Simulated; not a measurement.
# Ni4Y2, a composed functional: a self-consistent calculation at fixed positions

Program: an electronic-structure code (development build), plane waves with its own PAW datasets. The cell is a known structure type with other elements put in, at an estimated volume. It was generated, and needn't be a real material.

## Input

Lengths are in Å, energies in eV and positions fractional. Keys for the starting density, mixing and convergence are left out.

```yaml
crystal:
  lattice:
    - [-2.123722, 3.397068, 3.600173]
    - [4.247445, 0.0, 0.0]
    - [2.123722, 3.397068, -3.600173]
  atoms:
    - { symbol: Ni, position: [0.214, 0.162, 0.89] }
    - { symbol: Ni, position: [0.61, 0.162, 0.286] }
    - { symbol: Ni, position: [0.786, 0.838, 0.11] }
    - { symbol: Ni, position: [0.39, 0.838, 0.714] }
    - { symbol: "Y", position: [0.796, 0.546, 0.704] }
    - { symbol: "Y", position: [0.204, 0.454, 0.296] }
kpoints:
  mp_grid: { grid: [4, 5, 4], shift: [0.5, 0.5, 0.5] }
magnetization:
  spin_polarized: false
scf:
  occupations: { method: gaussian, width: 0.0105 }
  lower_state_search: "off"
hamiltonian:
  pseudopotentials: { kind: paw }
  xc: { exchange: r2scan, correlation: pbe }
basis:
  ecutwfc: 500
```

## Result

- Free energy: -31098.2786 eV per cell, -5183.0464 eV per atom (its zero depends on the PAW datasets)
- Energy extrapolated to zero smearing: -31098.2781 eV per cell
- Valence electrons: 94
- k-points at the start of the run: 26
- Spin: not polarised

Electrons near each atom are the smooth valence density's integral over a sphere (radii in Å: Ni 1.38, Y 1.40). The spheres may overlap, only waves up to 11 Å⁻¹ are summed, and the values aren't ionic charges.

| Atom | Electrons |
|---|---|
| Ni 1 | 17.68 |
| Ni 2 | 17.68 |
| Ni 3 | 17.68 |
| Ni 4 | 17.68 |
| Y 5 | 8.83 |
| Y 6 | 8.83 |

Long-wave Fourier components of the smooth valence density, as the integral over the cell of the density times exp(-iG·r), in electrons:

| h k l | d, Å | Re | Im |
|---|---|---|---|
| 0 0 1 | 4.941 | 13.1 | 0.00 |
| 1 0 0 | 4.941 | -13.1 | 0.00 |
| 1 -1 -1 | 3.658 | 18.9 | 0.00 |
| 0 1 0 | 3.658 | 18.9 | 0.00 |
| 1 0 -1 | 3.600 | -15.9 | 0.00 |
| 1 0 1 | 3.397 | 34.0 | 0.00 |
| 0 1 -1 | 2.546 | 18.9 | 0.00 |
| 1 1 0 | 2.546 | -18.9 | 0.00 |
| 1 -1 -2 | 2.546 | 18.9 | 0.00 |
| 2 -1 -1 | 2.546 | -18.9 | 0.00 |
| 0 1 2 | 2.489 | 28.4 | 0.00 |
| 1 1 1 | 2.489 | 28.4 | 0.00 |
| 1 -1 1 | 2.489 | 28.4 | 0.00 |
| 2 -1 0 | 2.489 | 28.4 | 0.00 |

This state isn't known to be the ground state. Spin polarisation was switched off, and a magnetic state may lie much lower.
